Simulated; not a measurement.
# TeCe2O2, r2SCAN +U: a self-consistent calculation at fixed positions

Program: an electronic-structure code (development build), plane waves with its own PAW datasets. The cell matches entry 2106027 of the Crystallography Open Database, at 0.986 times its volume per atom.

## Input

Lengths are in Å, energies in eV and positions fractional. Keys for the starting density, mixing and convergence are left out.

```yaml
crystal:
  lattice:
    - [-2.02550725, 2.02550725, 6.42111425]
    - [2.02550725, -2.02550725, 6.42111425]
    - [2.02550725, 2.02550725, -6.42111425]
  atoms:
    - { symbol: Te, position: [0.0, 0.0, 0.0] }
    - { symbol: Ce, position: [0.344, 0.344, 0.0], spin: 1.0 }
    - { symbol: Ce, position: [0.656, 0.656, 0.0], spin: 1.0 }
    - { symbol: O, position: [0.25, 0.75, 0.5] }
    - { symbol: O, position: [0.75, 0.25, 0.5] }
  symmetry: { detect: false, time_reversal: true }
kpoints:
  mp_grid: { grid: [5, 5, 6], shift: [0.5, 0.5, 0.5] }
magnetization:
  spin_polarized: true
scf:
  occupations: { method: cold, width: 0.0371 }
  lower_state_search: "off"
hamiltonian:
  pseudopotentials: { kind: paw }
  xc: r2scan
  hubbard: { projectors: atomic, sites: [{ species: Ce, l: f, u_eff: 5.25 }] }
basis:
  ecutwfc: 500
```

## Result

- Free energy: -21320.6757 eV per cell, -4264.1351 eV per atom (its zero depends on the PAW datasets)
- Energy extrapolated to zero smearing: -21320.6757 eV per cell
- Valence electrons: 52
- k-points at the start of the run: 75
- Spin: collinear
- Total spin moment of the cell: about 2.0 μB

Electrons near each atom are the smooth valence density's integral over a sphere (radii in Å: Te 1.40, Ce 1.40, O 0.95). The spheres may overlap, only waves up to 11 Å⁻¹ are summed, and the values aren't ionic charges. The spin moments are the program's own, from other spheres that don't overlap.

| Atom | Electrons | Spin moment, μB |
|---|---|---|
| Te 1 | 14.27 | -0.01 |
| Ce 2 | 9.32 | 0.94 |
| Ce 3 | 9.32 | 0.94 |
| O 4 | 5.77 | -0.02 |
| O 5 | 5.77 | -0.01 |

Long-wave Fourier components of the smooth valence density, as its integral over the cell times exp(-iG·r), in electrons:

| h k l | d, Å | Re | Im |
|---|---|---|---|
| 1 1 -1 | 6.421 | -4.53 | 0.00 |
| 0 1 0 | 3.863 | 4.31 | 0.00 |
| 0 1 -1 | 3.863 | 4.32 | 0.00 |
| 1 0 0 | 3.863 | 4.31 | 0.00 |
| 1 0 -1 | 3.863 | 4.32 | 0.00 |
| 2 2 -2 | 3.211 | 12.3 | 0.00 |
| 1 2 -2 | 2.942 | 18.0 | -0.01 |
| 1 2 -1 | 2.942 | 18.0 | 0.00 |
| 2 1 -2 | 2.942 | 18.0 | 0.01 |
| 2 1 -1 | 2.942 | 18.0 | 0.00 |
| 0 0 1 | 2.865 | 8.59 | 0.00 |
| 1 -1 0 | 2.865 | 8.59 | 0.01 |
| 0 2 -1 | 2.616 | 13.8 | 0.00 |
| 1 1 0 | 2.616 | 13.8 | 0.00 |

This state isn't known to be the ground state. An open f shell has many self-consistent states, and a run often ends in a higher one.
